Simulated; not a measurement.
# Mn4Ca4O12, PBE +U: a self-consistent calculation at fixed positions

Program: an electronic-structure code (development build), plane waves with its own PAW datasets. The cell is a known structure type with other elements put in, at an estimated volume. It was generated, and needn't be a real material.

## Input

Lengths are in Å, energies in eV and positions fractional. Keys for the starting density, mixing and convergence are left out.

```yaml
crystal:
  lattice:
    - [5.6843612, 0.0, 0.0]
    - [0.0, 2.92261379, -4.29900651]
    - [-0.93039777, -3.40099028, -8.59801302]
  atoms:
    - { symbol: Mn, position: [0.3106, 0.1553, 0.8447] }
    - { symbol: Mn, position: [0.8106, 0.1553, 0.3447] }
    - { symbol: Mn, position: [0.1894, 0.8447, 0.6553] }
    - { symbol: Mn, position: [0.6894, 0.8447, 0.1553] }
    - { symbol: Ca, position: [0.234, 0.367, 0.133] }
    - { symbol: Ca, position: [0.734, 0.367, 0.633] }
    - { symbol: Ca, position: [0.266, 0.633, 0.367] }
    - { symbol: Ca, position: [0.766, 0.633, 0.867] }
    - { symbol: O, position: [0.133, 0.96, 0.42] }
    - { symbol: O, position: [0.633, 0.96, 0.92] }
    - { symbol: O, position: [0.4565, 0.553, 0.7435] }
    - { symbol: O, position: [0.9565, 0.553, 0.2435] }
    - { symbol: O, position: [0.3365, 0.2, 0.6235] }
    - { symbol: O, position: [0.8365, 0.2, 0.1235] }
    - { symbol: O, position: [0.367, 0.04, 0.08] }
    - { symbol: O, position: [0.867, 0.04, 0.58] }
    - { symbol: O, position: [0.0435, 0.447, 0.7565] }
    - { symbol: O, position: [0.5435, 0.447, 0.2565] }
    - { symbol: O, position: [0.1635, 0.8, 0.8765] }
    - { symbol: O, position: [0.6635, 0.8, 0.3765] }
kpoints:
  mp_grid: { grid: [3, 4, 3], shift: [0.5, 0.5, 0.0] }
magnetization:
  spin_polarized: true
scf:
  occupations: { method: fermi_dirac, width: 0.0101 }
hamiltonian:
  pseudopotentials: { kind: paw }
  xc: pbe
  hubbard: { projectors: atomic, sites: [{ species: Mn, l: d, u_eff: 2.05 }] }
basis:
  ecutwfc: 420
```

## Result

- Free energy: -29680.9014 eV per cell, -1484.0451 eV per atom (its zero depends on the PAW datasets)
- Energy extrapolated to zero smearing: -29680.9014 eV per cell
- Valence electrons: 172
- k-points at the start of the run: 18 (the crystal's symmetry wasn't imposed)
- Spin: collinear
- Total spin moment of the cell: about 0.0 μB

Electrons near each atom are the smooth valence density's integral over a sphere (radii in Å: Mn 1.40, Ca 1.40, O 0.95). The spheres may overlap, only waves up to 11 Å⁻¹ are summed, and the values aren't ionic charges. The spin moments are the program's own, from other spheres that don't overlap.

| Atom | Electrons | Spin moment, μB |
|---|---|---|
| Mn 1 | 15.55 | 2.53 |
| Mn 2 | 15.55 | 2.53 |
| Mn 3 | 15.55 | -2.53 |
| Mn 4 | 15.55 | -2.53 |
| Ca 5 | 8.84 | 0.00 |
| Ca 6 | 8.84 | 0.00 |
| Ca 7 | 8.84 | 0.00 |
| Ca 8 | 8.84 | 0.00 |
| O 9 | 5.72 | -0.02 |
| O 10 | 5.72 | -0.02 |
| O 11 | 5.72 | -0.02 |
| O 12 | 5.72 | -0.02 |
| O 13 | 5.72 | -0.02 |
| O 14 | 5.72 | -0.02 |
| O 15 | 5.72 | 0.02 |
| O 16 | 5.72 | 0.02 |
| O 17 | 5.72 | 0.02 |
| O 18 | 5.72 | 0.02 |
| O 19 | 5.72 | 0.02 |
| O 20 | 5.72 | 0.02 |

Long-wave Fourier components of the smooth valence density, as the integral over the cell of the density times exp(-iG·r), in electrons:

| h k l | d, Å | Re | Im |
|---|---|---|---|
| 1 0 -1 | 4.827 | -39.4 | 0.00 |
| 1 0 1 | 4.299 | 14.7 | 0.00 |
| 0 1 2 | 4.299 | 14.7 | 0.00 |
| 0 1 0 | 4.299 | 14.7 | 0.00 |
| 1 1 1 | 3.823 | -28.8 | 0.00 |
| 1 -1 -1 | 3.823 | -28.8 | 0.00 |
| 0 0 2 | 3.823 | -28.8 | 0.00 |
| 2 0 0 | 2.821 | -44.4 | 0.00 |
| 1 -1 -3 | 2.821 | -44.4 | 0.00 |
| 1 1 -1 | 2.821 | -44.4 | 0.00 |
| 1 1 3 | 2.599 | 34.7 | 0.00 |
| 1 -1 1 | 2.599 | 34.7 | 0.00 |
| 0 2 2 | 2.599 | 34.7 | 0.00 |
| 2 -1 -2 | 2.436 | 13.4 | 0.00 |

This state isn't known to be the ground state.
